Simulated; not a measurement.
# Fe8Sn4Ti4, a composed functional: a self-consistent calculation at fixed positions

Program: an electronic-structure code (development build), plane waves with its own PAW datasets. The cell is a slab in vacuum. It was generated, and needn't be a real material.

## Input

Lengths are in Å, energies in eV and positions fractional. Keys for the starting density, mixing and convergence are left out.

```yaml
crystal:
  lattice:
    - [4.354603, 0.0, 0.0]
    - [-0.004171, 4.325148, 0.0]
    - [0.0, 0.0, 27.82703688]
  atoms:
    - { symbol: Fe, position: [0.118744, 0.365291, 0.30610123] }
    - { symbol: Fe, position: [0.625431, 0.867789, 0.41570704] }
    - { symbol: Fe, position: [0.111066, 0.350599, 0.52979648] }
    - { symbol: Fe, position: [0.618261, 0.841333, 0.63550897] }
    - { symbol: Fe, position: [0.618601, 0.868181, 0.30545832] }
    - { symbol: Fe, position: [0.129429, 0.366508, 0.4166931] }
    - { symbol: Fe, position: [0.607957, 0.855239, 0.52587811] }
    - { symbol: Fe, position: [0.130814, 0.337511, 0.63810897] }
    - { symbol: Sn, position: [0.627793, 0.359654, 0.36314344] }
    - { symbol: Sn, position: [0.099687, 0.846623, 0.47231592] }
    - { symbol: Sn, position: [0.607172, 0.335348, 0.57937684] }
    - { symbol: Sn, position: [0.125838, 0.824949, 0.69454168] }
    - { symbol: Ti, position: [0.113226, 0.862148, 0.3598279] }
    - { symbol: Ti, position: [0.633432, 0.374283, 0.46910391] }
    - { symbol: Ti, position: [0.123669, 0.841563, 0.58179399] }
    - { symbol: Ti, position: [0.595945, 0.32177, 0.69067007] }
kpoints:
  mp_grid: { grid: [4, 4, 1], shift: [0.5, 0.0, 0.0] }
magnetization:
  spin_polarized: false
scf:
  occupations: { method: cold, width: 0.0873 }
  lower_state_search: "off"
hamiltonian:
  pseudopotentials: { kind: paw }
  xc: { exchange: { rpw86: 0.16, b88: 0.84 }, correlation: vwn5 }
efield:
  axis: 3
  dipole_correction: true
basis:
  ecutwfc: 420
```

## Result

- Free energy: -70695.2641 eV per cell, -4418.4540 eV per atom (its zero depends on the PAW datasets)
- Energy extrapolated to zero smearing: -70695.2693 eV per cell
- Valence electrons: 232
- k-points at the start of the run: 8
- Spin: not polarised

Electrons near each atom are the smooth valence density's integral over a sphere (radii in Å: Fe 1.40, Sn 1.40, Ti 1.40). The spheres may overlap, only waves up to 11 Å⁻¹ are summed, and the values aren't ionic charges.

| Atom | Electrons |
|---|---|
| Fe 1 | 15.40 |
| Fe 2 | 15.92 |
| Fe 3 | 15.92 |
| Fe 4 | 15.84 |
| Fe 5 | 15.38 |
| Fe 6 | 15.91 |
| Fe 7 | 15.91 |
| Fe 8 | 15.85 |
| Sn 9 | 12.62 |
| Sn 10 | 12.62 |
| Sn 11 | 12.65 |
| Sn 12 | 12.40 |
| Ti 13 | 11.01 |
| Ti 14 | 11.07 |
| Ti 15 | 11.08 |
| Ti 16 | 10.79 |

Long-wave Fourier components of the smooth valence density, as its integral over the cell times exp(-iG·r), in electrons:

| h k l | d, Å | Re | Im |
|---|---|---|---|
| 0 0 1 | 27.827 | -164 | -4.02 |
| 0 0 2 | 13.914 | 30.2 | 1.63 |
| 0 0 3 | 9.276 | 46.7 | 4.08 |
| 0 0 4 | 6.957 | -27.8 | -4.27 |
| 0 0 5 | 5.565 | -18.8 | -2.44 |
| 0 0 6 | 4.638 | 22.4 | 5.54 |
| 1 0 0 | 4.355 | -0.85 | -1.27 |
| 0 1 0 | 4.325 | 0.14 | 0.30 |
| 1 0 1 | 4.302 | 5.23 | -1.29 |
| 1 0 -1 | 4.302 | -3.87 | 0.46 |
| 0 1 1 | 4.274 | -0.29 | 1.22 |
| 0 1 -1 | 4.274 | 1.30 | -1.03 |
| 1 0 2 | 4.156 | -4.00 | 4.87 |
| 1 0 -2 | 4.156 | 4.52 | 0.87 |

This state isn't known to be the ground state.
